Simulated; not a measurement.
# Ca2Mg2I2, r2SCAN: a self-consistent calculation at fixed positions

Program: an electronic-structure code (development build), plane waves with its own PAW datasets. The cell is a known structure type with other elements put in, at an estimated volume. It was generated, and needn't be a real material.

## Input

Lengths are in Å, energies in eV and positions fractional. Keys for the starting density, mixing and convergence are left out.

```yaml
crystal:
  lattice:
    - [4.197008, 0.0, 0.0]
    - [0.0, 4.197008, 0.0]
    - [0.0, 0.0, 9.217747]
  atoms:
    - { symbol: Ca, position: [0.0, 0.5, 0.16] }
    - { symbol: Ca, position: [0.5, 0.0, 0.84] }
    - { symbol: Mg, position: [0.0, 0.0, 0.0] }
    - { symbol: Mg, position: [0.5, 0.5, 0.0] }
    - { symbol: I, position: [0.0, 0.5, 0.675] }
    - { symbol: I, position: [0.5, 0.0, 0.325] }
kpoints:
  mp_grid: { grid: [4, 4, 2], shift: [0.0, 0.0, 0.5] }
magnetization:
  spin_polarized: false
scf:
  occupations: { method: fermi_dirac }
  lower_state_search: "off"
hamiltonian:
  pseudopotentials: { kind: paw }
  xc: r2scan
basis:
  ecutwfc: 500
```

## Result

- Free energy: -22549.7207 eV per cell, -3758.2868 eV per atom (its zero depends on the PAW datasets)
- Energy extrapolated to zero smearing: -22549.6663 eV per cell
- Valence electrons: 74
- k-points at the start of the run: 6
- Spin: not polarised

Electrons near each atom are the smooth valence density's integral over a sphere (radii in Å: Ca 1.40, Mg 1.40, I 1.40). The spheres may overlap, only waves up to 11 Å⁻¹ are summed, and the values aren't ionic charges.

| Atom | Electrons |
|---|---|
| Ca 1 | 8.74 |
| Ca 2 | 8.74 |
| Mg 3 | 9.39 |
| Mg 4 | 9.39 |
| I 5 | 15.11 |
| I 6 | 15.11 |

Long-wave Fourier components of the smooth valence density, as its integral over the cell times exp(-iG·r), in electrons:

| h k l | d, Å | Re | Im |
|---|---|---|---|
| 0 0 1 | 9.218 | 14.4 | 0.00 |
| 0 0 2 | 4.609 | -4.79 | 0.00 |
| 0 1 1 | 3.820 | 0.00 | -10.4 |
| 0 1 -1 | 3.820 | 0.00 | 10.4 |
| 1 0 1 | 3.820 | 0.00 | 10.4 |
| 1 0 -1 | 3.820 | 0.00 | -10.4 |
| 0 1 2 | 3.103 | 0.00 | 27.2 |
| 0 1 -2 | 3.103 | 0.00 | -27.2 |
| 1 0 2 | 3.103 | 0.00 | -27.2 |
| 1 0 -2 | 3.103 | 0.00 | 27.2 |
| 0 0 3 | 3.073 | 23.8 | 0.00 |
| 1 1 0 | 2.968 | -17.2 | 0.00 |
| 1 -1 0 | 2.968 | -17.2 | 0.00 |
| 1 1 1 | 2.825 | 16.6 | 0.00 |

This state isn't known to be the ground state.
